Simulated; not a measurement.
# Br6Cr2Cs2, PBE: a self-consistent calculation at fixed positions

Program: an electronic-structure code (development build), plane waves with its own PAW datasets. The cell is strained, with displaced atoms. It was generated, and needn't be a real material.

## Input

Lengths are in Å, energies in eV and positions fractional. Keys for the starting density, mixing and convergence are left out.

```yaml
crystal:
  lattice:
    - [3.852402, 6.752084, -0.053321]
    - [-3.817791, 6.732102, -0.046926]
    - [-0.005484, -0.049625, 6.515354]
  atoms:
    - { symbol: Br, position: [0.158312, 0.674351, 0.290361] }
    - { symbol: Br, position: [0.353349, 0.804622, 0.701728] }
    - { symbol: Br, position: [0.176407, 0.159689, 0.258459] }
    - { symbol: Br, position: [0.865665, 0.303756, 0.758916] }
    - { symbol: Br, position: [0.679508, 0.17402, 0.273772] }
    - { symbol: Br, position: [0.83356, 0.842015, 0.779787] }
    - { symbol: Cr, position: [0.968226, 0.014938, 0.996378] }
    - { symbol: Cr, position: [0.975135, 0.05468, 0.506046] }
    - { symbol: Cs, position: [0.32056, 0.313983, 0.780135] }
    - { symbol: Cs, position: [0.635664, 0.678049, 0.267947] }
kpoints:
  mp_grid: { grid: [3, 3, 3], shift: [0.0, 0.5, 0.0] }
magnetization:
  spin_polarized: false
scf:
  occupations: { method: fermi_dirac }
  lower_state_search: "off"
hamiltonian:
  pseudopotentials: { kind: paw }
  xc: pbe
basis:
  ecutwfc: 420
```

## Result

- Free energy: -34803.0085 eV per cell, -3480.3009 eV per atom (its zero depends on the PAW datasets)
- Energy extrapolated to zero smearing: -34802.7342 eV per cell
- Valence electrons: 88
- k-points at the start of the run: 14
- Spin: not polarised

Electrons near each atom are the smooth valence density's integral over a sphere (radii in Å: Br 1.40, Cr 1.40, Cs 1.40). The spheres may overlap, only waves up to 11 Å⁻¹ are summed, and the values aren't ionic charges.

| Atom | Electrons |
|---|---|
| Br 1 | 6.03 |
| Br 2 | 6.04 |
| Br 3 | 6.05 |
| Br 4 | 6.19 |
| Br 5 | 6.10 |
| Br 6 | 6.08 |
| Cr 7 | 12.93 |
| Cr 8 | 13.07 |
| Cs 9 | 6.68 |
| Cs 10 | 6.68 |

Long-wave Fourier components of the smooth valence density, as its integral over the cell times exp(-iG·r), in electrons:

| h k l | d, Å | Re | Im |
|---|---|---|---|
| 1 1 0 | 6.741 | 24.7 | -2.29 |
| 1 0 0 | 6.682 | 24.0 | 3.21 |
| 0 1 0 | 6.652 | 25.2 | -5.45 |
| 0 0 1 | 6.515 | -2.49 | 0.53 |
| 1 1 -1 | 4.720 | -1.05 | 5.90 |
| 1 0 -1 | 4.685 | 0.20 | -0.08 |
| 0 1 -1 | 4.668 | -1.42 | -0.77 |
| 1 1 1 | 4.650 | -3.59 | 4.35 |
| 1 0 1 | 4.644 | 1.67 | 3.89 |
| 0 1 1 | 4.641 | 2.41 | 1.17 |
| 2 1 0 | 3.886 | 21.1 | 6.72 |
| 1 2 0 | 3.869 | 20.1 | -3.65 |
| 1 -1 0 | 3.835 | 20.4 | 11.7 |
| 2 2 0 | 3.371 | 6.44 | -2.11 |

This state isn't known to be the ground state.
